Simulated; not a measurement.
# ScAg, r2SCAN: a self-consistent calculation at fixed positions

Program: an electronic-structure code (development build), plane waves with its own PAW datasets. The cell is a slab in vacuum. It was generated, and needn't be a real material.

## Input

Lengths are in Å, energies in eV and positions fractional. Keys for the starting density, mixing and convergence are left out.

```yaml
crystal:
  lattice:
    - [4.748418, 0.0, 0.0]
    - [2.564476, 4.18522, 0.0]
    - [0.0, 0.0, 17.89433672]
  atoms:
    - { symbol: Sc, position: [0.423691, 0.479078, 0.47501062] }
    - { symbol: Ag, position: [0.775367, 0.722379, 0.52498938] }
kpoints:
  mp_grid: { grid: [5, 4, 1], shift: [0.0, 0.5, 0.0] }
magnetization:
  spin_polarized: false
scf:
  occupations: { method: fermi_dirac }
  lower_state_search: "off"
hamiltonian:
  pseudopotentials: { kind: paw }
  xc: r2scan
efield:
  axis: 3
  dipole_correction: true
basis:
  ecutwfc: 500
```

## Result

- Free energy: -9741.1528 eV per cell, -4870.5764 eV per atom (its zero depends on the PAW datasets)
- Energy extrapolated to zero smearing: -9741.0832 eV per cell
- Valence electrons: 30
- k-points at the start of the run: 10
- Spin: not polarised

Electrons near each atom are the smooth valence density's integral over a sphere (radii in Å: Sc 1.40, Ag 1.40). The spheres may overlap, only waves up to 11 Å⁻¹ are summed, and the values aren't ionic charges.

| Atom | Electrons |
|---|---|
| Sc 1 | 9.22 |
| Ag 2 | 18.02 |

Long-wave Fourier components of the smooth valence density, as its integral over the cell times exp(-iG·r), in electrons:

| h k l | d, Å | Re | Im |
|---|---|---|---|
| 0 0 1 | 17.894 | -29.1 | 1.29 |
| 0 0 2 | 8.947 | 26.8 | -2.52 |
| 0 0 3 | 5.965 | -23.4 | 3.59 |
| 0 0 4 | 4.474 | 19.5 | -4.38 |
| 1 1 0 | 4.210 | -8.99 | 4.08 |
| 0 1 0 | 4.185 | -10.2 | 13.9 |
| 1 1 1 | 4.098 | 9.50 | -7.25 |
| 1 1 -1 | 4.098 | 8.07 | -0.73 |
| 0 1 1 | 4.075 | 7.49 | -12.9 |
| 0 1 -1 | 4.075 | 12.4 | -14.3 |
| 1 0 0 | 4.049 | -4.18 | 11.3 |
| 1 0 1 | 3.949 | 1.32 | -9.72 |
| 1 0 -1 | 3.949 | 6.85 | -12.5 |
| 1 1 2 | 3.809 | -9.56 | 9.95 |

This state isn't known to be the ground state.
